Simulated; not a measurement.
# BaAg2Se4, a composed functional: a self-consistent calculation at fixed positions

Program: an electronic-structure code (development build), plane waves with its own PAW datasets. The cell is a crystal's, with a point defect. It was generated, and needn't be a real material.

## Input

Lengths are in Å, energies in eV and positions fractional. Keys for the starting density, mixing and convergence are left out.

```yaml
crystal:
  lattice:
    - [-3.486148, 3.561191, 4.087977]
    - [3.520812, -3.575279, 4.130021]
    - [3.520301, 3.608468, -4.100375]
  atoms:
    - { symbol: Ba, position: [0.980901, 0.00043, 0.999678] }
    - { symbol: Ag, position: [0.717653, 0.219576, 0.492395] }
    - { symbol: Ag, position: [0.307912, 0.801981, 0.51062] }
    - { symbol: Se, position: [0.860804, 0.861173, 0.391874] }
    - { symbol: Se, position: [0.475775, 0.48038, 0.628274] }
    - { symbol: Se, position: [0.151494, 0.530636, 0.00483] }
    - { symbol: Se, position: [0.53041, 0.145243, 0.995036] }
kpoints:
  mp_grid: { grid: [4, 4, 4], shift: [0.0, 0.0, 0.5] }
magnetization:
  spin_polarized: false
scf:
  occupations: { method: fermi_dirac, width: 0.1101 }
  lower_state_search: "off"
hamiltonian:
  pseudopotentials: { kind: paw }
  xc: { exchange: { pbe: 0.67, slater: 0.33 }, correlation: pbesol }
basis:
  ecutwfc: 420
```

## Result

- Free energy: -42699.6998 eV per cell, -6099.9571 eV per atom (its zero depends on the PAW datasets)
- Energy extrapolated to zero smearing: -42699.5749 eV per cell
- Valence electrons: 112
- k-points at the start of the run: 32
- Spin: not polarised

Electrons near each atom are the smooth valence density's integral over a sphere (radii in Å: Ba 1.40, Ag 1.40, Se 1.40). The spheres may overlap, only waves up to 11 Å⁻¹ are summed, and the values aren't ionic charges.

| Atom | Electrons |
|---|---|
| Ba 1 | 7.34 |
| Ag 2 | 17.94 |
| Ag 3 | 17.96 |
| Se 4 | 14.78 |
| Se 5 | 14.77 |
| Se 6 | 14.76 |
| Se 7 | 14.82 |

Long-wave Fourier components of the smooth valence density, as its integral over the cell times exp(-iG·r), in electrons:

| h k l | d, Å | Re | Im |
|---|---|---|---|
| 0 1 -1 | 5.412 | -10.8 | -0.19 |
| 1 0 0 | 5.393 | -13.0 | 1.44 |
| 0 1 0 | 5.369 | 5.08 | 0.02 |
| 1 0 -1 | 5.324 | 3.15 | 0.94 |
| 0 0 1 | 5.047 | -18.4 | 1.61 |
| 1 -1 0 | 5.000 | -18.6 | 2.01 |
| 1 1 -1 | 4.109 | -44.3 | 4.86 |
| 1 -1 1 | 3.585 | -2.71 | 1.11 |
| 1 -1 -1 | 3.520 | -3.18 | -0.57 |
| 1 1 0 | 3.192 | 25.1 | 31.6 |
| 0 2 -1 | 3.188 | 23.4 | -37.3 |
| 1 1 -2 | 3.181 | 24.6 | 32.5 |
| 2 0 -1 | 3.161 | 22.6 | -37.6 |
| 1 0 1 | 2.988 | 15.4 | -25.0 |

This state isn't known to be the ground state.
